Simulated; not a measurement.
# Ir6Hf2B8, PBE: a self-consistent calculation at fixed positions

Program: an electronic-structure code (development build), plane waves with its own PAW datasets. The cell is strained, with displaced atoms. It was generated, and needn't be a real material.

## Input

Lengths are in Å, energies in eV and positions fractional. Keys for the starting density, mixing and convergence are left out.

```yaml
crystal:
  lattice:
    - [7.576857, 0.113596, 0.023637]
    - [-3.690052, 6.613298, 0.230834]
    - [0.01092, 0.129442, 3.481044]
  atoms:
    - { symbol: Ir, position: [0.082431, 0.322141, 0.224198] }
    - { symbol: Ir, position: [0.70386, 0.048197, 0.678139] }
    - { symbol: Ir, position: [0.707174, 0.744844, 0.288068] }
    - { symbol: Ir, position: [0.905385, 0.651034, 0.788735] }
    - { symbol: Ir, position: [0.281867, 0.945732, 0.222578] }
    - { symbol: Ir, position: [0.308144, 0.216844, 0.778828] }
    - { symbol: Hf, position: [0.303585, 0.67041, 0.768829] }
    - { symbol: Hf, position: [0.649506, 0.344337, 0.226765] }
    - { symbol: B, position: [0.023727, 0.017978, 0.048758] }
    - { symbol: B, position: [0.001291, 0.957519, 0.598008] }
    - { symbol: B, position: [0.407272, 0.456196, 0.24316] }
    - { symbol: B, position: [0.959282, 0.399691, 0.794392] }
    - { symbol: B, position: [0.54586, 0.941479, 0.202164] }
    - { symbol: B, position: [0.575396, 0.573387, 0.694227] }
    - { symbol: B, position: [0.051785, 0.596703, 0.337706] }
    - { symbol: B, position: [0.45986, 0.031164, 0.731797] }
kpoints:
  mp_grid: { grid: [3, 3, 5], shift: [0.5, 0.0, 0.0] }
magnetization:
  spin_polarized: false
scf:
  occupations: { method: fermi_dirac }
  lower_state_search: "off"
hamiltonian:
  pseudopotentials: { kind: paw }
  xc: pbe
basis:
  ecutwfc: 420
```

## Result

- Free energy: -104303.1818 eV per cell, -6518.9489 eV per atom (its zero depends on the PAW datasets)
- Energy extrapolated to zero smearing: -104303.0960 eV per cell
- Valence electrons: 178
- k-points at the start of the run: 23
- Spin: not polarised

Electrons near each atom are the smooth valence density's integral over a sphere (radii in Å: Ir 1.40, Hf 1.40, B 1.15). The spheres may overlap, only waves up to 11 Å⁻¹ are summed, and the values aren't ionic charges.

| Atom | Electrons |
|---|---|
| Ir 1 | 16.41 |
| Ir 2 | 16.66 |
| Ir 3 | 16.63 |
| Ir 4 | 16.63 |
| Ir 5 | 16.72 |
| Ir 6 | 16.48 |
| Hf 7 | 24.33 |
| Hf 8 | 24.22 |
| B 9 | 3.26 |
| B 10 | 3.17 |
| B 11 | 3.02 |
| B 12 | 3.23 |
| B 13 | 3.52 |
| B 14 | 3.51 |
| B 15 | 3.15 |
| B 16 | 3.99 |

Long-wave Fourier components of the smooth valence density, as its integral over the cell times exp(-iG·r), in electrons:

| h k l | d, Å | Re | Im |
|---|---|---|---|
| 1 0 0 | 6.668 | -12.2 | -2.87 |
| 0 1 0 | 6.654 | -7.67 | 1.88 |
| 1 -1 0 | 6.501 | -11.3 | -9.13 |
| 1 1 0 | 3.878 | -3.69 | -0.48 |
| 2 -1 0 | 3.787 | 18.1 | 14.0 |
| 1 -2 0 | 3.780 | 9.68 | 7.51 |
| 0 0 1 | 3.474 | 5.58 | -0.24 |
| 2 0 0 | 3.334 | -37.1 | -6.11 |
| 0 2 0 | 3.327 | -21.7 | -4.18 |
| 2 -2 0 | 3.251 | -22.8 | -10.6 |
| 0 1 1 | 3.177 | -26.2 | -1.11 |
| 1 0 1 | 3.134 | 21.5 | -6.59 |
| 1 -1 -1 | 3.105 | 15.3 | 0.50 |
| 1 0 -1 | 3.031 | -16.6 | -12.2 |

This state isn't known to be the ground state.
